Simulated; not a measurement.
# Ta5Sb4, r2SCAN: a self-consistent calculation at fixed positions

Program: an electronic-structure code (development build), plane waves with its own PAW datasets. The cell matches entry 2008329 of the Crystallography Open Database, at 1.016 times its volume per atom.

## Input

Lengths are in Å, energies in eV and positions fractional. Keys for the starting density, mixing and convergence are left out.

```yaml
crystal:
  lattice:
    - [0.0, 0.0, 3.561034]
    - [5.144626, -5.144626, 1.780517]
    - [5.144626, 5.144626, -1.780517]
  atoms:
    - { symbol: Ta, position: [0.0, 0.0, 0.0] }
    - { symbol: Ta, position: [0.31212, 0.05866, 0.6829] }
    - { symbol: Ta, position: [0.37078, 0.3171, 0.05866] }
    - { symbol: Ta, position: [0.68788, 0.94134, 0.3171] }
    - { symbol: Ta, position: [0.62922, 0.6829, 0.94134] }
    - { symbol: Sb, position: [0.05161, 0.24427, 0.34749] }
    - { symbol: Sb, position: [0.29588, 0.65251, 0.24427] }
    - { symbol: Sb, position: [0.94839, 0.75573, 0.65251] }
    - { symbol: Sb, position: [0.70412, 0.34749, 0.75573] }
kpoints:
  mp_grid: { grid: [5, 3, 3], shift: [0.5, 0.5, 0.5] }
magnetization:
  spin_polarized: false
scf:
  occupations: { method: fermi_dirac }
  lower_state_search: "off"
hamiltonian:
  pseudopotentials: { kind: paw }
  xc: r2scan
basis:
  ecutwfc: 500
```

## Result

- Free energy: -75719.9908 eV per cell, -8413.3323 eV per atom (its zero depends on the PAW datasets)
- Energy extrapolated to zero smearing: -75719.9297 eV per cell
- Valence electrons: 125
- k-points at the start of the run: 23
- Spin: not polarised

Electrons near each atom are the smooth valence density's integral over a sphere (radii in Å: Ta 1.40, Sb 1.40). The spheres may overlap, only waves up to 11 Å⁻¹ are summed, and the values aren't ionic charges.

| Atom | Electrons |
|---|---|
| Ta 1 | 11.24 |
| Ta 2 | 11.21 |
| Ta 3 | 11.21 |
| Ta 4 | 11.21 |
| Ta 5 | 11.21 |
| Sb 6 | 13.36 |
| Sb 7 | 13.36 |
| Sb 8 | 13.36 |
| Sb 9 | 13.36 |

Long-wave Fourier components of the smooth valence density, as its integral over the cell times exp(-iG·r), in electrons:

| h k l | d, Å | Re | Im |
|---|---|---|---|
| 0 0 1 | 7.276 | 8.90 | 0.00 |
| 0 1 0 | 7.276 | 8.90 | 0.00 |
| 0 1 -1 | 5.145 | -6.27 | 0.00 |
| 0 1 1 | 5.145 | -6.27 | 0.00 |
| 0 0 2 | 3.638 | -18.1 | 0.00 |
| 0 2 0 | 3.638 | -18.1 | 0.00 |
| 1 0 0 | 3.365 | 4.36 | 0.00 |
| 1 0 -1 | 3.365 | 4.36 | 0.00 |
| 1 1 0 | 3.365 | 4.37 | 0.00 |
| 1 1 -1 | 3.365 | 4.37 | 0.00 |
| 0 1 -2 | 3.254 | -1.61 | 0.00 |
| 0 2 -1 | 3.254 | 10.9 | 0.00 |
| 0 1 2 | 3.254 | 10.9 | 0.00 |
| 0 2 1 | 3.254 | -1.61 | 0.00 |

This state isn't known to be the ground state.
